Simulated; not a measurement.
# Yb8Ir2, r2SCAN: a self-consistent calculation at fixed positions

Program: an electronic-structure code (development build), plane waves with its own PAW datasets. The cell is a known structure type with other elements put in, at an estimated volume. It was generated, and needn't be a real material.

## Input

Lengths are in Å, energies in eV and positions fractional. Keys for the starting density, mixing and convergence are left out.

```yaml
crystal:
  lattice:
    - [-4.275441, 4.275441, 3.929774]
    - [4.275441, -4.275441, 3.929774]
    - [4.275441, 4.275441, -3.929774]
  atoms:
    - { symbol: Yb, position: [0.2351, 0.9308, 0.3043] }
    - { symbol: Yb, position: [0.6808, 0.8765, 0.1957] }
    - { symbol: Yb, position: [0.6265, 0.9308, 0.6957] }
    - { symbol: Yb, position: [0.6808, 0.4851, 0.8043] }
    - { symbol: Yb, position: [0.5149, 0.3192, 0.1957] }
    - { symbol: Yb, position: [0.0692, 0.7649, 0.6957] }
    - { symbol: Yb, position: [0.1235, 0.3192, 0.8043] }
    - { symbol: Yb, position: [0.0692, 0.3735, 0.3043] }
    - { symbol: Ir, position: [0.0, 0.0, 0.0] }
    - { symbol: Ir, position: [0.75, 0.25, 0.5] }
kpoints:
  mp_grid: { grid: [3, 3, 3], shift: [0.0, 0.0, 0.0] }
magnetization:
  spin_polarized: false
scf:
  occupations: { method: fermi_dirac, width: 0.0281 }
  lower_state_search: standard
hamiltonian:
  pseudopotentials: { kind: paw }
  xc: r2scan
basis:
  ecutwfc: 500
```

## Result

- Free energy: -134348.0880 eV per cell, -13434.8088 eV per atom (its zero depends on the PAW datasets)
- Energy extrapolated to zero smearing: -134348.0658 eV per cell
- Valence electrons: 226
- k-points at the start of the run: 6
- Spin: not polarised

Electrons near each atom are the smooth valence density's integral over a sphere (radii in Å: Yb 1.40, Ir 1.40). The spheres may overlap, only waves up to 11 Å⁻¹ are summed, and the values aren't ionic charges.

| Atom | Electrons |
|---|---|
| Yb 1 | 22.13 |
| Yb 2 | 22.13 |
| Yb 3 | 22.13 |
| Yb 4 | 22.13 |
| Yb 5 | 22.13 |
| Yb 6 | 22.13 |
| Yb 7 | 22.13 |
| Yb 8 | 22.13 |
| Ir 9 | 16.27 |
| Ir 10 | 16.27 |

Long-wave Fourier components of the smooth valence density, as its integral over the cell times exp(-iG·r), in electrons:

| h k l | d, Å | Re | Im |
|---|---|---|---|
| 0 1 0 | 5.787 | 16.5 | -16.5 |
| 0 1 -1 | 5.787 | 16.5 | 16.5 |
| 1 0 0 | 5.787 | 16.5 | 16.5 |
| 1 0 -1 | 5.787 | 16.5 | -16.5 |
| 1 -1 1 | 4.275 | 43.6 | 0.00 |
| 1 -1 -1 | 4.275 | 43.6 | 0.00 |
| 1 0 -2 | 3.439 | -17.7 | -17.7 |
| 1 -2 0 | 3.439 | -17.7 | 17.7 |
| 2 -1 -1 | 3.439 | -17.7 | -17.7 |
| 0 1 1 | 3.439 | -17.7 | -17.7 |
| 0 1 -2 | 3.439 | -17.7 | 17.7 |
| 1 0 1 | 3.439 | -17.7 | 17.7 |
| 1 -2 1 | 3.439 | -17.7 | -17.7 |
| 2 -1 0 | 3.439 | -17.7 | 17.7 |

This state isn't known to be the ground state.
